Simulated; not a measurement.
# Sr2F2Cl, PBE: a self-consistent calculation at fixed positions

Program: an electronic-structure code (development build), plane waves with its own PAW datasets. The cell is a crystal's, with a point defect. It was generated, and needn't be a real material.

## Input

Lengths are in Å, energies in eV and positions fractional. Keys for the starting density, mixing and convergence are left out.

```yaml
crystal:
  lattice:
    - [3.999262, -0.113814, 0.013964]
    - [-0.113814, 4.095216, -0.08694]
    - [0.023549, -0.146615, 6.720661]
  atoms:
    - { symbol: Sr, position: [0.210766, 0.250092, 0.216991] }
    - { symbol: Sr, position: [0.76106, 0.765407, 0.785846] }
    - { symbol: F, position: [0.791199, 0.248984, 0.999418] }
    - { symbol: F, position: [0.23383, 0.755694, 0.991068] }
    - { symbol: Cl, position: [0.278864, 0.229048, 0.620561] }
kpoints:
  mp_grid: { grid: [5, 5, 3], shift: [0.0, 0.0, 0.0] }
magnetization:
  spin_polarized: false
scf:
  occupations: { method: tetrahedron }
hamiltonian:
  pseudopotentials: { kind: paw }
  xc: pbe
basis:
  ecutwfc: 420
```

## Result

- Free energy: -9793.7954 eV per cell, -1958.7591 eV per atom (its zero depends on the PAW datasets)
- Valence electrons: 41
- k-points at the start of the run: 38
- Spin: not polarised

Electrons near each atom are the smooth valence density's integral over a sphere (radii in Å: Sr 1.40, F 0.96, Cl 1.28). The spheres may overlap, only waves up to 11 Å⁻¹ are summed, and the values aren't ionic charges.

| Atom | Electrons |
|---|---|
| Sr 1 | 8.09 |
| Sr 2 | 8.06 |
| F 3 | 6.74 |
| F 4 | 6.73 |
| Cl 5 | 6.29 |

Long-wave Fourier components of the smooth valence density, as its integral over the cell times exp(-iG·r), in electrons:

| h k l | d, Å | Re | Im |
|---|---|---|---|
| 0 0 1 | 6.716 | 12.5 | 4.53 |
| 0 1 0 | 4.088 | 1.51 | -4.82 |
| 1 0 0 | 3.994 | 3.27 | -4.70 |
| 0 1 -1 | 3.560 | 8.08 | 2.24 |
| 1 0 1 | 3.441 | -4.11 | 1.54 |
| 0 1 1 | 3.427 | -7.88 | 3.96 |
| 1 0 -1 | 3.425 | 10.1 | 4.32 |
| 0 0 2 | 3.358 | 2.37 | -3.11 |
| 1 -1 0 | 2.940 | 1.58 | 0.86 |
| 1 1 0 | 2.780 | -1.07 | -1.16 |
| 1 -1 1 | 2.728 | -9.10 | 3.36 |
| 1 -1 -1 | 2.660 | -11.9 | -0.14 |
| 0 1 -2 | 2.651 | 6.68 | 0.05 |
| 1 1 -1 | 2.592 | 12.0 | 0.52 |

This state isn't known to be the ground state.
